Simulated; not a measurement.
# Ir4Pb4Y2, a composed functional: a self-consistent calculation at fixed positions

Program: an electronic-structure code (development build), plane waves with its own PAW datasets. The cell is a known structure type with other elements put in, then strained and with its atoms displaced. It was generated, and needn't be a real material.

## Input

Lengths are in Å, energies in eV and positions fractional. Keys for the starting density, mixing and convergence are left out.

```yaml
crystal:
  lattice:
    - [-0.046142, 5.469154, 3.560737]
    - [0.027593, -5.422841, 3.48627]
    - [6.573417, -0.066343, -3.540972]
  atoms:
    - { symbol: Ir, position: [0.74575, 0.498251, 0.005496] }
    - { symbol: Ir, position: [0.98762, 0.762748, 0.496448] }
    - { symbol: Ir, position: [0.246453, 0.495464, 0.00158] }
    - { symbol: Ir, position: [0.026158, 0.233573, 0.490474] }
    - { symbol: Pb, position: [0.724251, 0.837003, 0.250665] }
    - { symbol: Pb, position: [0.10711, 0.482753, 0.24854] }
    - { symbol: Pb, position: [0.288028, 0.178815, 0.753731] }
    - { symbol: Pb, position: [0.960183, 0.57074, 0.754157] }
    - { symbol: "Y", position: [0.364823, 0.113566, 0.244069] }
    - { symbol: "Y", position: [0.621688, 0.867752, 0.748608] }
kpoints:
  mp_grid: { grid: [4, 4, 3], shift: [0.0, 0.0, 0.5] }
magnetization:
  spin_polarized: false
scf:
  occupations: { method: fermi_dirac }
  lower_state_search: "off"
hamiltonian:
  pseudopotentials: { kind: paw }
  xc: { exchange: { b88: 0.34, slater: 0.66 }, correlation: pbesol }
basis:
  ecutwfc: 420
```

## Result

- Free energy: -101114.1414 eV per cell, -10111.4141 eV per atom (its zero depends on the PAW datasets)
- Energy extrapolated to zero smearing: -101113.9812 eV per cell
- Valence electrons: 146
- k-points at the start of the run: 26
- Spin: not polarised

Electrons near each atom are the smooth valence density's integral over a sphere (radii in Å: Ir 1.40, Pb 1.40, Y 1.40). The spheres may overlap, only waves up to 11 Å⁻¹ are summed, and the values aren't ionic charges.

| Atom | Electrons |
|---|---|
| Ir 1 | 16.01 |
| Ir 2 | 16.22 |
| Ir 3 | 16.30 |
| Ir 4 | 16.24 |
| Pb 5 | 12.66 |
| Pb 6 | 12.54 |
| Pb 7 | 12.60 |
| Pb 8 | 12.34 |
| Y 9 | 8.60 |
| Y 10 | 8.58 |

Long-wave Fourier components of the smooth valence density, as its integral over the cell times exp(-iG·r), in electrons:

| h k l | d, Å | Re | Im |
|---|---|---|---|
| 0 0 1 | 6.564 | 0.95 | -1.93 |
| 1 -1 0 | 5.445 | 7.18 | 0.57 |
| 1 0 -1 | 5.445 | -29.0 | 1.07 |
| 1 0 0 | 5.398 | 32.2 | -5.76 |
| 0 1 0 | 5.372 | -24.9 | 3.21 |
| 0 1 -1 | 5.361 | -33.0 | -0.93 |
| 1 -1 -1 | 4.218 | -17.5 | 0.19 |
| 1 -1 1 | 4.164 | 6.82 | -0.72 |
| 1 0 -2 | 3.545 | 18.8 | -0.05 |
| 1 1 -1 | 3.523 | -7.04 | 1.64 |
| 0 1 1 | 3.515 | -23.5 | -0.87 |
| 1 0 1 | 3.506 | -21.8 | 0.22 |
| 0 1 -2 | 3.506 | -22.0 | -3.97 |
| 0 0 2 | 3.282 | -0.76 | 0.99 |

This state isn't known to be the ground state.
